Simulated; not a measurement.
# Ti4C2S2, r2SCAN: a self-consistent calculation at fixed positions

Program: an electronic-structure code (development build), plane waves with its own PAW datasets. The cell matches entry 9008971 of the Crystallography Open Database, at 0.983 times its volume per atom.

## Input

Lengths are in Å, energies in eV and positions fractional. Keys for the starting density, mixing and convergence are left out.

```yaml
crystal:
  lattice:
    - [3.1918628, 0.0, 0.0]
    - [-1.5959314, 2.76423274, 0.0]
    - [0.0, 0.0, 11.13671757]
  atoms:
    - { symbol: Ti, position: [0.33333, 0.66667, 0.099], spin: 1.0 }
    - { symbol: Ti, position: [0.66666, 0.33333, 0.599], spin: 1.0 }
    - { symbol: Ti, position: [0.33333, 0.66667, 0.401], spin: 1.0 }
    - { symbol: Ti, position: [0.66667, 0.33334, 0.901], spin: 1.0 }
    - { symbol: C, position: [0.0, 0.0, 0.0] }
    - { symbol: C, position: [0.0, 0.0, 0.5] }
    - { symbol: S, position: [0.66667, 0.33333, 0.25] }
    - { symbol: S, position: [0.33334, 0.66667, 0.75] }
kpoints:
  mp_grid: { grid: [6, 6, 2], shift: [0.0, 0.0, 0.5] }
magnetization:
  spin_polarized: true
scf:
  occupations: { method: gaussian, width: 0.0107 }
hamiltonian:
  pseudopotentials: { kind: paw }
  xc: r2scan
basis:
  ecutwfc: 500
```

## Result

- Free energy: -12343.9632 eV per cell, -1542.9954 eV per atom (its zero depends on the PAW datasets)
- Energy extrapolated to zero smearing: -12343.9631 eV per cell
- Valence electrons: 68
- k-points at the start of the run: 7
- Spin: collinear
- Total spin moment of the cell: about 0.1 μB

Electrons near each atom are the smooth valence density's integral over a sphere (radii in Å: Ti 1.40, C 1.06, S 1.32). The spheres may overlap, only waves up to 11 Å⁻¹ are summed, and the values aren't ionic charges. The spin moments are the program's own, from other spheres that don't overlap.

| Atom | Electrons | Spin moment, μB |
|---|---|---|
| Ti 1 | 11.35 | 0.01 |
| Ti 2 | 11.35 | 0.01 |
| Ti 3 | 11.35 | 0.01 |
| Ti 4 | 11.35 | 0.01 |
| C 5 | 3.99 | 0.00 |
| C 6 | 3.99 | 0.00 |
| S 7 | 5.68 | 0.00 |
| S 8 | 5.68 | 0.00 |

Long-wave Fourier components of the smooth valence density, as its integral over the cell times exp(-iG·r), in electrons:

| h k l | d, Å | Re | Im |
|---|---|---|---|
| 0 0 2 | 5.568 | 10.6 | 0.00 |
| 0 0 4 | 2.784 | -12.4 | 0.00 |
| 0 1 0 | 2.764 | -11.4 | 0.00 |
| 1 0 0 | 2.764 | -11.4 | 0.00 |
| 1 -1 0 | 2.764 | -11.4 | 0.00 |
| 1 0 1 | 2.683 | -9.64 | 0.00 |
| 1 0 -1 | 2.683 | 9.64 | 0.00 |
| 0 1 1 | 2.683 | 9.64 | 0.00 |
| 0 1 -1 | 2.683 | -9.64 | 0.00 |
| 1 -1 1 | 2.683 | 9.64 | 0.00 |
| 1 -1 -1 | 2.683 | -9.64 | 0.00 |
| 1 0 2 | 2.476 | 1.60 | 0.00 |
| 1 0 -2 | 2.476 | 1.60 | 0.00 |
| 0 1 2 | 2.476 | 1.60 | 0.00 |

This state isn't known to be the ground state.
